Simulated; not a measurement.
# GaCd3N, r2SCAN: a self-consistent calculation at fixed positions

Program: an electronic-structure code (development build), plane waves with its own PAW datasets. The cell is a known structure type with other elements put in, then strained and with its atoms displaced. It was generated, and needn't be a real material.

## Input

Lengths are in Å, energies in eV and positions fractional. Keys for the starting density, mixing and convergence are left out.

```yaml
crystal:
  lattice:
    - [4.475219, 0.012127, 0.007583]
    - [0.012127, 4.431013, -0.004537]
    - [0.007583, -0.004537, 4.414819]
  atoms:
    - { symbol: Ga, position: [0.022171, 0.020108, 0.991413] }
    - { symbol: Cd, position: [0.983573, 0.516683, 0.520602] }
    - { symbol: Cd, position: [0.498205, 0.998344, 0.48944] }
    - { symbol: Cd, position: [0.505102, 0.508794, 0.011115] }
    - { symbol: "N", position: [0.495677, 0.530486, 0.477556] }
kpoints:
  mp_grid: { grid: [4, 4, 4], shift: [0.0, 0.5, 0.5] }
magnetization:
  spin_polarized: false
scf:
  occupations: { method: methfessel_paxton, width: 0.1492 }
  lower_state_search: "off"
hamiltonian:
  pseudopotentials: { kind: paw }
  xc: r2scan
basis:
  ecutwfc: 500
```

## Result

- Free energy: -28976.7128 eV per cell, -5795.3426 eV per atom (its zero depends on the PAW datasets)
- Energy extrapolated to zero smearing: -28976.7133 eV per cell
- Valence electrons: 78
- k-points at the start of the run: 32
- Spin: not polarised

Electrons near each atom are the smooth valence density's integral over a sphere (radii in Å: Ga 1.40, Cd 1.40, N 1.02). The spheres may overlap, only waves up to 11 Å⁻¹ are summed, and the values aren't ionic charges.

| Atom | Electrons |
|---|---|
| Ga 1 | 11.85 |
| Cd 2 | 18.83 |
| Cd 3 | 18.91 |
| Cd 4 | 18.92 |
| N 5 | 4.91 |

Long-wave Fourier components of the smooth valence density, as its integral over the cell times exp(-iG·r), in electrons:

| h k l | d, Å | Re | Im |
|---|---|---|---|
| 1 0 0 | 4.475 | -9.99 | 0.41 |
| 0 1 0 | 4.431 | -9.71 | 2.22 |
| 0 0 1 | 4.415 | -9.63 | -0.11 |
| 1 1 0 | 3.157 | -1.41 | -4.52 |
| 1 0 1 | 3.148 | -1.03 | 2.67 |
| 1 -1 0 | 3.140 | -0.77 | -1.91 |
| 1 0 -1 | 3.138 | -0.81 | -6.68 |
| 0 1 -1 | 3.131 | -1.31 | -1.88 |
| 0 1 1 | 3.124 | -1.24 | -3.41 |
| 1 1 1 | 2.569 | 40.7 | -4.06 |
| 1 1 -1 | 2.567 | 40.7 | -0.89 |
| 1 -1 1 | 2.563 | 41.2 | 0.44 |
| 1 -1 -1 | 2.554 | 40.2 | 3.50 |
| 2 0 0 | 2.238 | 41.1 | -0.21 |

This state isn't known to be the ground state.
